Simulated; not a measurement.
# S2CLi2, Hartree-Fock: a self-consistent calculation at fixed positions

Program: an electronic-structure code (development build), plane waves with its own PAW datasets. The cell is a known structure type with other elements put in, at an estimated volume. It was generated, and needn't be a real material.

## Input

Lengths are in Å, energies in eV and positions fractional. Keys for the starting density, mixing and convergence are left out.

```yaml
crystal:
  lattice:
    - [0.0, 4.319281, 0.0]
    - [4.319281, 0.0, 0.0]
    - [2.159641, 2.159641, -5.077235]
  atoms:
    - { symbol: S, position: [0.1419, 0.1419, 0.7162] }
    - { symbol: S, position: [0.8581, 0.8581, 0.2838] }
    - { symbol: C, position: [0.0, 0.0, 0.0] }
    - { symbol: Li, position: [0.75, 0.25, 0.5] }
    - { symbol: Li, position: [0.25, 0.75, 0.5] }
kpoints:
  mp_grid: { grid: [3, 3, 2], shift: [0, 0, 0] }
magnetization:
  spin_polarized: false
scf:
  occupations: { method: fermi_dirac }
hamiltonian:
  pseudopotentials: { kind: paw }
  xc: hf
basis:
  ecutwfc: 420
```

## Result

The hybrid ran on the mesh above. Its free energy and density were then corrected to a 5×5×4 mesh, by adding the change that a PBE run showed between the two meshes.

- Free energy: -2424.0917 eV per cell, -484.8183 eV per atom (its zero depends on the PAW datasets)
- Valence electrons: 22
- k-points at the start of the run: 8
- Spin: not polarised

Electrons near each atom are the smooth valence density's integral over a sphere (radii in Å: S 1.32, C 1.06, Li 1.40). The spheres may overlap, only waves up to 11 Å⁻¹ are summed, and the values aren't ionic charges.

| Atom | Electrons |
|---|---|
| S 1 | 6.27 |
| S 2 | 6.27 |
| C 3 | 4.96 |
| Li 4 | 2.97 |
| Li 5 | 2.97 |

Long-wave Fourier components of the smooth valence density, as its integral over the cell times exp(-iG·r), in electrons:

| h k l | d, Å | Re | Im |
|---|---|---|---|
| 0 0 1 | 5.077 | -3.45 | 0.00 |
| 0 1 0 | 3.975 | 7.78 | 0.00 |
| 0 1 1 | 3.975 | 7.73 | 0.00 |
| 1 0 0 | 3.975 | 7.78 | 0.00 |
| 1 0 1 | 3.975 | 7.73 | 0.00 |
| 1 1 1 | 3.054 | 3.99 | 0.00 |
| 1 -1 0 | 3.054 | 3.99 | 0.00 |
| 0 1 2 | 2.664 | -1.72 | 0.00 |
| 0 1 -1 | 2.664 | -1.76 | 0.00 |
| 1 0 2 | 2.664 | -1.72 | 0.00 |
| 1 0 -1 | 2.664 | -1.76 | 0.00 |
| 1 1 0 | 2.617 | 4.67 | 0.00 |
| 1 1 2 | 2.617 | 4.75 | 0.00 |
| 1 -1 1 | 2.617 | 4.71 | 0.00 |

This state isn't known to be the ground state.
